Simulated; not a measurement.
# FeAl, r2SCAN with spin-orbit coupling: a self-consistent calculation at fixed positions

Program: an electronic-structure code (development build), plane waves with its own PAW datasets. The cell matches entry 1541193 of the Crystallography Open Database, at 0.971 times its volume per atom.

## Input

Lengths are in Å, energies in eV and positions fractional. Keys for the starting density, mixing and convergence are left out.

```yaml
crystal:
  lattice:
    - [2.881422, 0.0, 0.0]
    - [0.0, 2.881422, 0.0]
    - [0.0, 0.0, 2.881422]
  atoms:
    - { symbol: Fe, position: [0.5, 0.5, 0.5], spin: 4, spin_axis: [1.0, 0.0, 0.0] }
    - { symbol: Al, position: [0.0, 0.0, 0.0] }
kpoints:
  mp_grid: { grid: [6, 6, 6], shift: [0.5, 0.5, 0.5] }
magnetization:
  noncollinear: true
  spin_orbit: true
scf:
  occupations: { method: fermi_dirac }
hamiltonian:
  pseudopotentials: { kind: paw_fr }
  xc: r2scan
basis:
  ecutwfc: 500
```

## Result

- Free energy: -5025.1233 eV per cell, -2512.5617 eV per atom (its zero depends on the PAW datasets)
- Energy extrapolated to zero smearing: -5025.0834 eV per cell
- Valence electrons: 19
- k-points at the start of the run: 18
- Spin: spinor wavefunctions
- Total spin moment of the cell: about (1.9, 0.0, 0.0) μB

Electrons near each atom are the smooth valence density's integral over a sphere (radii in Å: Fe 1.40, Al 1.40). The spheres may overlap, only waves up to 11 Å⁻¹ are summed, and the values aren't ionic charges. The spin moments are the program's own, under a smooth weight round each atom that overlaps its neighbours', so an atom can show some of a neighbour's spin and they needn't add up to the total.

| Atom | Electrons | Spin moment (x, y, z), μB |
|---|---|---|
| Fe 1 | 16.02 | 1.91, 0.00, 0.00 |
| Al 2 | 2.67 | -0.05, 0.00, 0.00 |

Long-wave Fourier components of the smooth valence density, as its integral over the cell times exp(-iG·r), in electrons:

| h k l | d, Å | Re | Im |
|---|---|---|---|
| 0 0 1 | 2.881 | -10.8 | 0.00 |
| 0 1 0 | 2.881 | -10.8 | 0.00 |
| 1 0 0 | 2.881 | -10.8 | 0.00 |
| 0 1 1 | 2.038 | 8.38 | 0.00 |
| 0 1 -1 | 2.038 | 8.38 | 0.00 |
| 1 0 1 | 2.038 | 8.38 | 0.00 |
| 1 0 -1 | 2.038 | 8.38 | 0.00 |
| 1 1 0 | 2.038 | 8.38 | 0.00 |
| 1 -1 0 | 2.038 | 8.38 | 0.00 |
| 1 1 1 | 1.664 | -7.01 | 0.00 |
| 1 1 -1 | 1.664 | -7.01 | 0.00 |
| 1 -1 1 | 1.664 | -7.01 | 0.00 |
| 1 -1 -1 | 1.664 | -7.01 | 0.00 |
| 0 0 2 | 1.441 | 5.52 | 0.00 |

A later search on this cell and these settings reached a lower state, so the state above isn't the ground state.
